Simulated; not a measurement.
# C4Mo8, a composed functional: a self-consistent calculation at fixed positions

Program: an electronic-structure code (development build), plane waves with its own PAW datasets. The cell is a slab in vacuum. It was generated, and needn't be a real material.

## Input

Lengths are in Å, energies in eV and positions fractional. Keys for the starting density, mixing and convergence are left out.

```yaml
crystal:
  lattice:
    - [4.869538, 0.0, 0.0]
    - [0.023994, -5.369913, 0.0]
    - [0.0, 0.0, 13.28446]
  atoms:
    - { symbol: C, position: [0.985186, 0.285233, 0.398864] }
    - { symbol: C, position: [0.537773, 0.780761, 0.299583] }
    - { symbol: C, position: [0.998415, 0.764832, 0.058599] }
    - { symbol: C, position: [0.537711, 0.294, 0.182702] }
    - { symbol: Mo, position: [0.291607, 0.130715, 0.288187] }
    - { symbol: Mo, position: [0.249412, 0.589434, 0.413067] }
    - { symbol: Mo, position: [0.729772, 0.916351, 0.400664] }
    - { symbol: Mo, position: [0.718826, 0.417667, 0.293627] }
    - { symbol: Mo, position: [0.711158, 0.943825, 0.180164] }
    - { symbol: Mo, position: [0.737036, 0.42249, 0.064034] }
    - { symbol: Mo, position: [0.24659, 0.09878, 0.034088] }
    - { symbol: Mo, position: [0.232051, 0.564037, 0.159736] }
kpoints:
  mp_grid: { grid: [4, 4, 1], shift: [0.0, 0.0, 0.0] }
magnetization:
  spin_polarized: false
scf:
  occupations: { method: fermi_dirac, width: 0.0682 }
  lower_state_search: "off"
hamiltonian:
  pseudopotentials: { kind: paw }
  xc: { exchange: { rpbe: 0.13, b88: 0.87 }, correlation: pbe }
basis:
  ecutwfc: 420
```

## Result

- Free energy: -40754.7202 eV per cell, -3396.2267 eV per atom (its zero depends on the PAW datasets)
- Energy extrapolated to zero smearing: -40754.6128 eV per cell
- Valence electrons: 128
- k-points at the start of the run: 10
- Spin: not polarised

Electrons near each atom are the smooth valence density's integral over a sphere (radii in Å: C 1.06, Mo 1.40). The spheres may overlap, only waves up to 11 Å⁻¹ are summed, and the values aren't ionic charges.

| Atom | Electrons |
|---|---|
| C 1 | 3.76 |
| C 2 | 4.32 |
| C 3 | 3.69 |
| C 4 | 4.49 |
| Mo 5 | 12.85 |
| Mo 6 | 12.48 |
| Mo 7 | 12.91 |
| Mo 8 | 13.28 |
| Mo 9 | 12.87 |
| Mo 10 | 12.67 |
| Mo 11 | 12.29 |
| Mo 12 | 12.69 |

Long-wave Fourier components of the smooth valence density, as its integral over the cell times exp(-iG·r), in electrons:

| h k l | d, Å | Re | Im |
|---|---|---|---|
| 0 0 1 | 13.284 | 10.2 | -83.9 |
| 0 0 2 | 6.642 | -6.84 | 0.51 |
| 0 1 0 | 5.370 | -3.26 | -5.66 |
| 0 1 1 | 4.979 | -3.63 | -6.83 |
| 0 1 -1 | 4.979 | 3.83 | -12.5 |
| 1 0 0 | 4.870 | -8.10 | 1.77 |
| 1 0 1 | 4.572 | 5.95 | 7.89 |
| 1 0 -1 | 4.572 | -3.18 | -11.7 |
| 0 0 3 | 4.428 | 12.1 | -23.4 |
| 0 1 2 | 4.176 | -2.90 | 6.81 |
| 0 1 -2 | 4.176 | 1.83 | -0.23 |
| 1 0 2 | 3.927 | 11.6 | -6.87 |
| 1 0 -2 | 3.927 | 11.4 | -5.53 |
| 1 1 0 | 3.615 | -5.51 | 4.80 |

This state isn't known to be the ground state.
